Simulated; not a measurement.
# Bi2Se2S, r2SCAN: a self-consistent calculation at fixed positions

Program: an electronic-structure code (development build), plane waves with its own PAW datasets. The cell is a known structure type with other elements put in, at an estimated volume. It was generated, and needn't be a real material.

## Input

Lengths are in Å, energies in eV and positions fractional. Keys for the starting density, mixing and convergence are left out.

```yaml
crystal:
  lattice:
    - [0.0, -2.110898, 3.547734]
    - [0.864295, -1.925847, -3.547734]
    - [9.859059, 0.0, 0.0]
  atoms:
    - { symbol: Bi, position: [0.608, 0.216, 0.176] }
    - { symbol: Bi, position: [0.392, 0.784, 0.824] }
    - { symbol: Se, position: [0.212, 0.424, 0.364] }
    - { symbol: Se, position: [0.788, 0.576, 0.636] }
    - { symbol: S, position: [0.0, 0.0, 0.0] }
kpoints:
  mp_grid: { grid: [5, 5, 2], shift: [0.0, 0.5, 0.0] }
magnetization:
  spin_polarized: false
scf:
  occupations: { method: fermi_dirac }
  lower_state_search: "off"
hamiltonian:
  pseudopotentials: { kind: paw }
  xc: r2scan
basis:
  ecutwfc: 500
```

## Result

- Free energy: -36685.8826 eV per cell, -7337.1765 eV per atom (its zero depends on the PAW datasets)
- Energy extrapolated to zero smearing: -36685.8824 eV per cell
- Valence electrons: 68
- k-points at the start of the run: 18
- Spin: not polarised

Electrons near each atom are the smooth valence density's integral over a sphere (radii in Å: Bi 1.40, Se 1.40, S 1.32). The spheres may overlap, only waves up to 11 Å⁻¹ are summed, and the values aren't ionic charges.

| Atom | Electrons |
|---|---|
| Bi 1 | 12.61 |
| Bi 2 | 12.61 |
| Se 3 | 14.83 |
| Se 4 | 14.83 |
| S 5 | 5.32 |

Long-wave Fourier components of the smooth valence density, as its integral over the cell times exp(-iG·r), in electrons:

| h k l | d, Å | Re | Im |
|---|---|---|---|
| 0 0 1 | 9.567 | -2.23 | 0.00 |
| 0 0 2 | 4.783 | -12.8 | 0.00 |
| 1 -1 0 | 3.548 | -5.24 | 0.00 |
| 0 1 1 | 3.548 | -5.24 | 0.00 |
| 1 0 0 | 3.548 | -5.24 | 0.00 |
| 0 1 0 | 3.469 | -14.0 | 0.00 |
| 1 -1 -1 | 3.469 | -14.0 | 0.00 |
| 1 0 1 | 3.469 | -14.0 | 0.00 |
| 0 1 2 | 3.200 | 0.85 | 0.00 |
| 1 -1 1 | 3.200 | 0.85 | 0.00 |
| 1 0 -1 | 3.200 | 0.85 | 0.00 |
| 0 0 3 | 3.189 | 5.54 | 0.00 |
| 0 1 -1 | 3.035 | 38.4 | 0.00 |
| 1 0 2 | 3.035 | 38.4 | 0.00 |

This state isn't known to be the ground state.
